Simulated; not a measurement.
# C8K4Au4, RPBE: a self-consistent calculation at fixed positions

Program: an electronic-structure code (development build), plane waves with its own PAW datasets. The cell is a slab in vacuum. It was generated, and needn't be a real material.

## Input

Lengths are in Å, energies in eV and positions fractional. Keys for the starting density, mixing and convergence are left out.

```yaml
crystal:
  lattice:
    - [4.989103, 0.0, 0.0]
    - [-0.012122, 7.736573, 0.0]
    - [0.0, 0.0, 25.12781423]
  atoms:
    - { symbol: C, position: [0.492344, 0.493656, 0.38752287] }
    - { symbol: C, position: [0.495259, 0.490189, 0.58432008] }
    - { symbol: C, position: [0.118059, 0.996857, 0.46265743] }
    - { symbol: C, position: [0.116017, 0.987953, 0.6607358] }
    - { symbol: C, position: [0.493994, 0.492471, 0.33827057] }
    - { symbol: C, position: [0.488474, 0.497158, 0.53705813] }
    - { symbol: C, position: [0.867893, 0.995356, 0.46107178] }
    - { symbol: C, position: [0.868844, 0.994484, 0.65916865] }
    - { symbol: K, position: [0.002858, 0.247299, 0.36328793] }
    - { symbol: K, position: [0.991606, 0.239742, 0.56089531] }
    - { symbol: K, position: [0.988124, 0.74398, 0.36177088] }
    - { symbol: K, position: [0.987913, 0.741457, 0.56000112] }
    - { symbol: Au, position: [0.488293, 0.99319, 0.46127528] }
    - { symbol: Au, position: [0.478509, 0.988233, 0.66172943] }
    - { symbol: Au, position: [0.501683, 0.492633, 0.46082587] }
    - { symbol: Au, position: [0.488095, 0.487492, 0.65887958] }
kpoints:
  mp_grid: { grid: [4, 3, 1], shift: [0.5, 0.0, 0.0] }
magnetization:
  spin_polarized: false
scf:
  occupations: { method: fermi_dirac }
  lower_state_search: "off"
hamiltonian:
  pseudopotentials: { kind: paw }
  xc: rpbe
efield:
  axis: 3
  dipole_correction: true
  amplitude: 0.15
basis:
  ecutwfc: 420
```

## Result

- Free energy: -60833.2422 eV per cell, -3802.0776 eV per atom (its zero depends on the PAW datasets)
- Energy extrapolated to zero smearing: -60833.2315 eV per cell
- Valence electrons: 144
- k-points at the start of the run: 6
- Spin: not polarised

Electrons near each atom are the smooth valence density's integral over a sphere (radii in Å: C 1.06, K 1.40, Au 1.40). The spheres may overlap, only waves up to 11 Å⁻¹ are summed, and the values aren't ionic charges.

| Atom | Electrons |
|---|---|
| C 1 | 4.57 |
| C 2 | 4.59 |
| C 3 | 4.52 |
| C 4 | 4.60 |
| C 5 | 4.16 |
| C 6 | 4.59 |
| C 7 | 4.46 |
| C 8 | 4.41 |
| K 9 | 7.80 |
| K 10 | 7.81 |
| K 11 | 7.79 |
| K 12 | 7.80 |
| Au 13 | 18.40 |
| Au 14 | 18.37 |
| Au 15 | 18.39 |
| Au 16 | 17.89 |

Long-wave Fourier components of the smooth valence density, as the integral over the cell of the density times exp(-iG·r), in electrons:

| h k l | d, Å | Re | Im |
|---|---|---|---|
| 0 0 1 | 25.128 | -109 | 17.6 |
| 0 0 2 | 12.564 | 34.3 | -12.1 |
| 0 0 3 | 8.376 | 20.6 | -14.7 |
| 0 1 0 | 7.737 | -0.13 | -0.17 |
| 0 1 1 | 7.394 | 0.34 | 8.65 |
| 0 1 -1 | 7.394 | 1.03 | -8.19 |
| 0 1 2 | 6.588 | -0.66 | -6.01 |
| 0 1 -2 | 6.588 | -1.24 | 5.47 |
| 0 0 4 | 6.282 | -21.9 | 38.2 |
| 0 1 3 | 5.683 | -1.17 | -7.10 |
| 0 1 -3 | 5.683 | -1.39 | 7.15 |
| 0 0 5 | 5.026 | -11.8 | -37.5 |
| 1 0 0 | 4.989 | -39.3 | -3.19 |
| 1 0 1 | 4.894 | 31.0 | -16.3 |

This state isn't known to be the ground state.
